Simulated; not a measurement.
# Tb2Si2, a composed functional: a self-consistent calculation at fixed positions

Program: an electronic-structure code (development build), plane waves with its own PAW datasets. The cell is a known structure type with other elements put in, at an estimated volume. It was generated, and needn't be a real material.

## Input

Lengths are in Å, energies in eV and positions fractional. Keys for the starting density, mixing and convergence are left out.

```yaml
crystal:
  lattice:
    - [4.207056, 0.0, 0.0]
    - [2.103528, -5.337271, 0.0]
    - [0.0, 0.0, -4.074213]
  atoms:
    - { symbol: Tb, position: [0.138, 0.724, 0.75] }
    - { symbol: Tb, position: [0.862, 0.276, 0.25] }
    - { symbol: Si, position: [0.417, 0.166, 0.75] }
    - { symbol: Si, position: [0.583, 0.834, 0.25] }
kpoints:
  mp_grid: { grid: [5, 4, 5], shift: [0.0, 0.0, 0.0] }
magnetization:
  spin_polarized: false
scf:
  occupations: { method: gaussian, width: 0.1156 }
  lower_state_search: "off"
hamiltonian:
  pseudopotentials: { kind: paw }
  xc:
    exchange: { pbe: { weight: 1.0, kappa: 1.261, mu: 0.143 } }
    correlation: pbesol
basis:
  ecutwfc: 420
```

## Result

- Free energy: -20975.7105 eV per cell, -5243.9276 eV per atom (its zero depends on the PAW datasets)
- Energy extrapolated to zero smearing: -20975.4146 eV per cell
- Valence electrons: 46
- k-points at the start of the run: 33
- Spin: not polarised

Electrons near each atom are the smooth valence density's integral over a sphere (radii in Å: Tb 1.40, Si 1.40). The spheres may overlap, only waves up to 11 Å⁻¹ are summed, and the values aren't ionic charges.

| Atom | Electrons |
|---|---|
| Tb 1 | 16.89 |
| Tb 2 | 16.89 |
| Si 3 | 3.27 |
| Si 4 | 3.27 |

Long-wave Fourier components of the smooth valence density, as its integral over the cell times exp(-iG·r), in electrons:

| h k l | d, Å | Re | Im |
|---|---|---|---|
| 0 1 0 | 5.337 | -2.37 | 0.00 |
| 1 0 0 | 3.914 | 14.6 | 0.00 |
| 1 1 0 | 3.914 | 14.6 | 0.00 |
| 0 1 1 | 3.239 | -21.9 | 0.00 |
| 0 1 -1 | 3.239 | 21.9 | 0.00 |
| 1 0 1 | 2.823 | 17.8 | 0.00 |
| 1 0 -1 | 2.823 | -17.8 | 0.00 |
| 1 1 1 | 2.823 | -17.8 | 0.00 |
| 1 1 -1 | 2.823 | 17.8 | 0.00 |
| 1 2 0 | 2.717 | -18.3 | 0.00 |
| 1 -1 0 | 2.717 | -18.3 | 0.00 |
| 0 2 0 | 2.669 | -20.9 | 0.00 |
| 1 2 1 | 2.260 | -9.63 | 0.00 |
| 1 2 -1 | 2.260 | 9.63 | 0.00 |

This state isn't known to be the ground state.
